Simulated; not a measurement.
# B8Ho4, PBE: a self-consistent calculation at fixed positions

Program: an electronic-structure code (development build), plane waves with its own PAW datasets. The cell is strained, with displaced atoms. It was generated, and needn't be a real material.

## Input

Lengths are in Å, energies in eV and positions fractional. Keys for the starting density, mixing and convergence are left out.

```yaml
crystal:
  lattice:
    - [1.644762, 2.818906, -4.006328]
    - [-3.303299, 5.674383, 0.021326]
    - [3.173155, -0.060829, 3.910933]
  atoms:
    - { symbol: B, position: [0.422227, 0.110217, 0.930883] }
    - { symbol: B, position: [0.39965, 0.594995, 0.912394] }
    - { symbol: B, position: [0.927421, 0.378126, 0.423353] }
    - { symbol: B, position: [0.895918, 0.892477, 0.385581] }
    - { symbol: B, position: [0.073655, 0.113533, 0.544004] }
    - { symbol: B, position: [0.118506, 0.565777, 0.581504] }
    - { symbol: B, position: [0.608214, 0.37575, 0.081299] }
    - { symbol: B, position: [0.579147, 0.887212, 0.090369] }
    - { symbol: Ho, position: [0.020767, 0.000556, 0.00949] }
    - { symbol: Ho, position: [0.007388, 0.484335, 0.055892] }
    - { symbol: Ho, position: [0.525127, 0.263135, 0.483391] }
    - { symbol: Ho, position: [0.478725, 0.749231, 0.474489] }
kpoints:
  mp_grid: { grid: [4, 3, 4], shift: [0.5, 0.0, 0.0] }
magnetization:
  spin_polarized: false
scf:
  occupations: { method: fermi_dirac }
  lower_state_search: "off"
hamiltonian:
  pseudopotentials: { kind: paw }
  xc: pbe
basis:
  ecutwfc: 420
```

## Result

- Free energy: -46518.5904 eV per cell, -3876.5492 eV per atom (its zero depends on the PAW datasets)
- Energy extrapolated to zero smearing: -46517.4321 eV per cell
- Valence electrons: 108
- k-points at the start of the run: 24
- Spin: not polarised

Electrons near each atom are the smooth valence density's integral over a sphere (radii in Å: B 1.15, Ho 1.40). The spheres may overlap, only waves up to 11 Å⁻¹ are summed, and the values aren't ionic charges.

| Atom | Electrons |
|---|---|
| B 1 | 2.91 |
| B 2 | 3.05 |
| B 3 | 3.28 |
| B 4 | 3.03 |
| B 5 | 2.98 |
| B 6 | 3.19 |
| B 7 | 3.06 |
| B 8 | 3.09 |
| Ho 9 | 19.19 |
| Ho 10 | 19.29 |
| Ho 11 | 19.28 |
| Ho 12 | 19.14 |

Long-wave Fourier components of the smooth valence density, as the integral over the cell of the density times exp(-iG·r), in electrons:

| h k l | d, Å | Re | Im |
|---|---|---|---|
| 0 1 0 | 6.079 | -1.81 | -3.00 |
| 1 0 0 | 4.618 | 0.16 | -2.70 |
| 0 0 1 | 4.476 | -0.75 | -12.3 |
| 1 1 -1 | 4.104 | -3.32 | -6.16 |
| 1 1 0 | 4.103 | 5.83 | -3.00 |
| 0 1 -1 | 4.078 | 2.25 | -4.45 |
| 1 0 -1 | 3.962 | 46.8 | 0.06 |
| 1 -1 0 | 3.362 | -3.42 | 1.58 |
| 0 1 1 | 3.265 | 2.82 | 2.33 |
| 0 2 0 | 3.039 | 2.69 | 5.24 |
| 1 2 -1 | 3.026 | -3.15 | 11.1 |
| 1 -1 -1 | 2.861 | 2.14 | -4.64 |
| 0 2 -1 | 2.834 | 44.4 | 1.53 |
| 1 2 0 | 2.817 | 45.9 | -2.61 |

This state isn't known to be the ground state. Spin polarisation was switched off, and a magnetic state may lie much lower.
